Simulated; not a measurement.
# Os2B4, PBE: a self-consistent calculation at fixed positions

Program: an electronic-structure code (development build), plane waves with its own PAW datasets. The cell is strained, with displaced atoms. It was generated, and needn't be a real material.

## Input

Lengths are in Å, energies in eV and positions fractional. Keys for the starting density, mixing and convergence are left out.

```yaml
crystal:
  lattice:
    - [4.658261, -0.009756, -0.013619]
    - [-0.005982, 2.865979, 0.002181]
    - [-0.011851, 0.003096, 4.07136]
  atoms:
    - { symbol: Os, position: [0.001516, 0.002876, 0.153818] }
    - { symbol: Os, position: [0.509981, 0.490238, 0.8419] }
    - { symbol: B, position: [0.806364, 0.997799, 0.628174] }
    - { symbol: B, position: [0.184552, 0.997145, 0.630596] }
    - { symbol: B, position: [0.307492, 0.507705, 0.370086] }
    - { symbol: B, position: [0.692377, 0.504488, 0.365757] }
kpoints:
  mp_grid: { grid: [4, 6, 5], shift: [0.0, 0.0, 0.5] }
magnetization:
  spin_polarized: false
scf:
  occupations: { method: fermi_dirac, width: 0.1175 }
  lower_state_search: "off"
hamiltonian:
  pseudopotentials: { kind: paw }
  xc: pbe
basis:
  ecutwfc: 420
```

## Result

- Free energy: -23393.9485 eV per cell, -3898.9914 eV per atom (its zero depends on the PAW datasets)
- Energy extrapolated to zero smearing: -23393.9204 eV per cell
- Valence electrons: 44
- k-points at the start of the run: 62
- Spin: not polarised

Electrons near each atom are the smooth valence density's integral over a sphere (radii in Å: Os 1.40, B 1.15). The spheres may overlap, only waves up to 11 Å⁻¹ are summed, and the values aren't ionic charges.

| Atom | Electrons |
|---|---|
| Os 1 | 15.45 |
| Os 2 | 15.43 |
| B 3 | 3.53 |
| B 4 | 3.44 |
| B 5 | 3.44 |
| B 6 | 3.48 |

Long-wave Fourier components of the smooth valence density, as the integral over the cell of the density times exp(-iG·r), in electrons:

| h k l | d, Å | Re | Im |
|---|---|---|---|
| 1 0 0 | 4.658 | 0.11 | 0.71 |
| 0 0 1 | 4.071 | 7.49 | 0.13 |
| 1 0 -1 | 3.074 | 0.72 | 14.2 |
| 1 0 1 | 3.057 | -0.39 | -13.6 |
| 0 1 0 | 2.866 | 0.02 | -0.55 |
| 1 -1 0 | 2.446 | 15.5 | -0.78 |
| 1 1 0 | 2.436 | 15.5 | -0.20 |
| 0 1 1 | 2.345 | 0.41 | -8.96 |
| 0 1 -1 | 2.342 | -0.15 | 8.24 |
| 2 0 0 | 2.329 | 10.7 | -1.03 |
| 1 -1 -1 | 2.100 | 4.84 | -0.45 |
| 1 -1 1 | 2.092 | 6.03 | -0.30 |
| 1 1 -1 | 2.092 | 5.58 | -0.21 |
| 1 1 1 | 2.089 | 5.24 | -0.02 |

This state isn't known to be the ground state.
